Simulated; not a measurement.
# TlNbN3, r2SCAN: a self-consistent calculation at fixed positions

Program: an electronic-structure code (development build), plane waves with its own PAW datasets. The cell is a known structure type with other elements put in, at an estimated volume. It was generated, and needn't be a real material.

## Input

Lengths are in Å, energies in eV and positions fractional. Keys for the starting density, mixing and convergence are left out.

```yaml
crystal:
  lattice:
    - [3.932181, 0.0, 0.0]
    - [0.0, 3.876273, 0.0]
    - [-0.006894, 0.0, 3.904013]
  atoms:
    - { symbol: Tl, position: [0.9, 0.0, 0.8983] }
    - { symbol: Nb, position: [0.416, 0.5, 0.3803] }
    - { symbol: "N", position: [0.3733, 0.0, 0.393] }
    - { symbol: "N", position: [0.3821, 0.5, 0.896] }
    - { symbol: "N", position: [0.8769, 0.5, 0.397] }
kpoints:
  mp_grid: { grid: [5, 5, 5], shift: [0.5, 0.5, 0.5] }
magnetization:
  spin_polarized: false
scf:
  occupations: { method: cold, width: 0.1206 }
  lower_state_search: "off"
hamiltonian:
  pseudopotentials: { kind: paw }
  xc: r2scan
basis:
  ecutwfc: 500
```

## Result

- Free energy: -17172.9572 eV per cell, -3434.5914 eV per atom (its zero depends on the PAW datasets)
- Energy extrapolated to zero smearing: -17172.9543 eV per cell
- Valence electrons: 41
- k-points at the start of the run: 39
- Spin: not polarised

Electrons near each atom are the smooth valence density's integral over a sphere (radii in Å: Tl 1.40, Nb 1.40, N 1.02). The spheres may overlap, only waves up to 11 Å⁻¹ are summed, and the values aren't ionic charges.

| Atom | Electrons |
|---|---|
| Tl 1 | 11.13 |
| Nb 2 | 12.86 |
| N 3 | 4.95 |
| N 4 | 4.95 |
| N 5 | 4.99 |

Long-wave Fourier components of the smooth valence density, as its integral over the cell times exp(-iG·r), in electrons:

| h k l | d, Å | Re | Im |
|---|---|---|---|
| 1 0 0 | 3.932 | -3.31 | -1.99 |
| 0 0 1 | 3.904 | -2.48 | -3.18 |
| 0 1 0 | 3.876 | -3.93 | 0.00 |
| 1 0 -1 | 2.773 | 9.16 | -1.76 |
| 1 0 1 | 2.768 | 2.95 | 8.81 |
| 1 1 0 | 2.760 | 8.26 | 4.43 |
| 1 -1 0 | 2.760 | 8.26 | 4.43 |
| 0 1 1 | 2.751 | 7.02 | 5.94 |
| 0 1 -1 | 2.751 | 7.02 | -5.94 |
| 1 1 -1 | 2.255 | 7.80 | 1.86 |
| 1 -1 -1 | 2.255 | 7.80 | 1.86 |
| 1 1 1 | 2.253 | 1.17 | 7.60 |
| 1 -1 1 | 2.253 | 1.17 | 7.60 |
| 2 0 0 | 1.966 | 3.09 | 12.8 |

This state isn't known to be the ground state.
